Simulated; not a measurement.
# EuBi, PBE +U: a self-consistent calculation at fixed positions

Program: an electronic-structure code (development build), plane waves with its own PAW datasets. The cell is a known structure type with other elements put in, then strained and with its atoms displaced. It was generated, and needn't be a real material.

## Input

Lengths are in Å, energies in eV and positions fractional. Keys for the starting density, mixing and convergence are left out.

```yaml
crystal:
  lattice:
    - [3.692702, 0.027416, -0.003943]
    - [0.027416, 3.66087, -0.024352]
    - [-0.004893, -0.030224, 4.50999]
  atoms:
    - { symbol: Eu, position: [0.970833, 0.01914, 0.998762] }
    - { symbol: Bi, position: [0.444256, 0.526467, 0.483671] }
kpoints:
  mp_grid: { grid: [5, 5, 4], shift: [0.0, 0.5, 0.0] }
magnetization:
  spin_polarized: true
scf:
  occupations: { method: methfessel_paxton, width: 0.278 }
hamiltonian:
  pseudopotentials: { kind: paw }
  xc: pbe
  hubbard:
    projectors: all-electron-ortho-atomic
    sites: [{ species: Eu, l: f, u_eff: 3.93 }]
basis:
  ecutwfc: 420
```

## Result

- Free energy: -21164.2679 eV per cell, -10582.1340 eV per atom (its zero depends on the PAW datasets)
- Energy extrapolated to zero smearing: -21164.2673 eV per cell
- Valence electrons: 32
- k-points at the start of the run: 51
- Spin: collinear
- Total spin moment of the cell: about 7.1 μB

Electrons near each atom are the smooth valence density's integral over a sphere (radii in Å: Eu 1.40, Bi 1.40). The spheres may overlap, only waves up to 11 Å⁻¹ are summed, and the values aren't ionic charges. The spin moments are the program's own, from other spheres that don't overlap.

| Atom | Electrons | Spin moment, μB |
|---|---|---|
| Eu 1 | 14.89 | 6.97 |
| Bi 2 | 12.94 | -0.04 |

Eigenvalues of the Hubbard occupation matrices (spin up; spin down):

- Eu 1 4f: 0.98 0.98 0.99 0.99 0.99 0.99 0.99; 0.00 0.00 0.00 0.00 0.00 0.00 0.00

Long-wave Fourier components of the smooth valence density, as its integral over the cell times exp(-iG·r), in electrons:

| h k l | d, Å | Re | Im |
|---|---|---|---|
| 0 0 1 | 4.510 | 1.79 | -1.04 |
| 1 0 0 | 3.692 | 2.19 | -1.23 |
| 0 1 0 | 3.660 | 1.77 | 0.23 |
| 0 1 -1 | 2.861 | 16.5 | -3.18 |
| 1 0 -1 | 2.860 | 16.4 | 3.46 |
| 1 0 1 | 2.854 | 15.9 | 5.02 |
| 0 1 1 | 2.824 | 16.5 | -1.51 |
| 1 1 0 | 2.619 | 15.2 | 1.77 |
| 1 -1 0 | 2.580 | 13.8 | 5.78 |
| 1 1 -1 | 2.276 | 1.96 | -0.04 |
| 0 0 2 | 2.255 | 12.3 | 1.18 |
| 1 1 1 | 2.254 | 2.15 | -0.98 |
| 1 -1 1 | 2.247 | 2.58 | -0.84 |
| 1 -1 -1 | 2.232 | 2.08 | -0.02 |

This state isn't known to be the ground state.
